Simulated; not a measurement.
# FeI4, PBE: a self-consistent calculation at fixed positions

Program: an electronic-structure code (development build), plane waves with its own PAW datasets. The system is an isolated atom, molecule or cluster in a periodic box.

## Input

Lengths are in Å, energies in eV and positions fractional. Keys for the starting density, mixing and convergence are left out.

```yaml
crystal:
  lattice:
    - [16.768391, 0.0, 0.0]
    - [0.0, 14.732826, 0.0]
    - [0.0, 0.0, 16.1203]
  atoms:
    - { symbol: Fe, position: [0.500550579, 0.499898402, 0.501752496] }
    - { symbol: I, position: [0.357415342, 0.545564032, 0.488047684] }
    - { symbol: I, position: [0.512160637, 0.593202257, 0.628215324] }
    - { symbol: I, position: [0.642584658, 0.452282084, 0.513566025] }
    - { symbol: I, position: [0.486953383, 0.406797743, 0.371784676] }
kpoints:
  mp_grid: { grid: [1, 1, 1], shift: [0.0, 0.0, 0.0] }
magnetization:
  spin_polarized: false
scf:
  occupations: { method: fermi_dirac, width: 0.0614 }
  lower_state_search: "off"
hamiltonian:
  pseudopotentials: { kind: paw }
  xc: pbe
basis:
  ecutwfc: 420
```

## Result

- Free energy: -34530.1964 eV per cell, -6906.0393 eV per atom (its zero depends on the PAW datasets)
- Energy extrapolated to zero smearing: -34530.0499 eV per cell
- Valence electrons: 84
- k-points at the start of the run: 1
- Spin: not polarised

Electrons near each atom are the smooth valence density's integral over a sphere (radii in Å: Fe 1.40, I 1.40). The spheres may overlap, only waves up to 11 Å⁻¹ are summed, and the values aren't ionic charges.

| Atom | Electrons |
|---|---|
| Fe 1 | 15.61 |
| I 2 | 15.04 |
| I 3 | 15.05 |
| I 4 | 15.04 |
| I 5 | 15.04 |

Long-wave Fourier components of the smooth valence density, as its integral over the cell times exp(-iG·r), in electrons:

| h k l | d, Å | Re | Im |
|---|---|---|---|
| 1 0 0 | 16.768 | -69.8 | -0.04 |
| 0 0 1 | 16.120 | -71.9 | 0.34 |
| 0 1 0 | 14.733 | -75.0 | -0.23 |
| 1 0 1 | 11.621 | 54.5 | -0.25 |
| 1 0 -1 | 11.621 | 62.3 | 0.29 |
| 1 1 0 | 11.068 | 67.8 | 0.21 |
| 1 -1 0 | 11.068 | 56.0 | -0.07 |
| 0 1 1 | 10.875 | 53.0 | -0.10 |
| 0 1 -1 | 10.875 | 77.3 | 0.54 |
| 1 1 1 | 9.124 | -43.1 | 0.15 |
| 1 1 -1 | 9.124 | -74.3 | -0.54 |
| 1 -1 1 | 9.124 | -55.1 | 0.26 |
| 1 -1 -1 | 9.124 | -37.6 | -0.10 |
| 2 0 0 | 8.384 | 39.3 | 0.07 |

This state isn't known to be the ground state.
